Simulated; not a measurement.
# Br2F6Rb2In2, PBE: a self-consistent calculation at fixed positions

Program: an electronic-structure code (development build), plane waves with its own PAW datasets. The cell is a known structure type with other elements put in, then strained and with its atoms displaced. It was generated, and needn't be a real material.

## Input

Lengths are in Å, energies in eV and positions fractional. Keys for the starting density, mixing and convergence are left out.

```yaml
crystal:
  lattice:
    - [7.522865, -0.027357, -0.069241]
    - [-1.040403, 4.110167, 0.15518]
    - [-3.025916, -2.009134, 7.909204]
  atoms:
    - { symbol: Br, position: [0.762399, 0.427677, 0.066565] }
    - { symbol: Br, position: [0.238396, 0.55718, 0.921559] }
    - { symbol: F, position: [0.414655, 0.415826, 0.300808] }
    - { symbol: F, position: [0.575544, 0.596474, 0.672342] }
    - { symbol: Rb, position: [0.690425, 0.99733, 0.345226] }
    - { symbol: Rb, position: [0.296024, 0.971003, 0.645133] }
    - { symbol: In, position: [0.157375, 0.295058, 0.218205] }
    - { symbol: In, position: [0.849261, 0.709293, 0.787727] }
    - { symbol: F, position: [0.110184, 0.290529, 0.402026] }
    - { symbol: F, position: [0.885197, 0.686532, 0.595696] }
    - { symbol: F, position: [0.245732, 0.767012, 0.299404] }
    - { symbol: F, position: [0.764898, 0.25562, 0.699743] }
kpoints:
  mp_grid: { grid: [3, 5, 3], shift: [0.5, 0.0, 0.0] }
magnetization:
  spin_polarized: false
scf:
  occupations: { method: fermi_dirac }
  lower_state_search: "off"
hamiltonian:
  pseudopotentials: { kind: paw }
  xc: pbe
basis:
  ecutwfc: 420
```

## Result

- Free energy: -28149.7181 eV per cell, -2345.8098 eV per atom (its zero depends on the PAW datasets)
- Energy extrapolated to zero smearing: -28149.7181 eV per cell
- Valence electrons: 100
- k-points at the start of the run: 23
- Spin: not polarised

Electrons near each atom are the smooth valence density's integral over a sphere (radii in Å: Br 1.40, F 0.96, Rb 1.40, In 1.40). The spheres may overlap, only waves up to 11 Å⁻¹ are summed, and the values aren't ionic charges.

| Atom | Electrons |
|---|---|
| Br 1 | 6.01 |
| Br 2 | 6.02 |
| F 3 | 6.88 |
| F 4 | 6.78 |
| Rb 5 | 7.46 |
| Rb 6 | 7.47 |
| In 7 | 12.80 |
| In 8 | 12.46 |
| F 9 | 6.84 |
| F 10 | 6.83 |
| F 11 | 6.77 |
| F 12 | 6.79 |

Long-wave Fourier components of the smooth valence density, as its integral over the cell times exp(-iG·r), in electrons:

| h k l | d, Å | Re | Im |
|---|---|---|---|
| 0 0 1 | 7.948 | -13.9 | -0.46 |
| 1 0 0 | 6.691 | 7.92 | -0.71 |
| 1 0 -1 | 6.554 | 27.6 | -1.04 |
| 1 0 1 | 4.341 | -23.0 | 1.42 |
| 1 0 -2 | 4.230 | -7.18 | 0.10 |
| 1 -1 0 | 4.034 | 7.66 | 0.51 |
| 0 1 0 | 4.014 | -15.6 | 0.92 |
| 0 0 2 | 3.974 | -28.9 | -0.67 |
| 0 1 -1 | 3.938 | 12.7 | -0.10 |
| 2 0 -1 | 3.642 | 15.2 | 0.57 |
| 1 -1 -1 | 3.632 | -25.1 | 1.24 |
| 1 -1 1 | 3.563 | 18.8 | -1.41 |
| 2 0 0 | 3.345 | -23.5 | 0.84 |
| 0 1 1 | 3.309 | -23.2 | -1.94 |

This state isn't known to be the ground state.
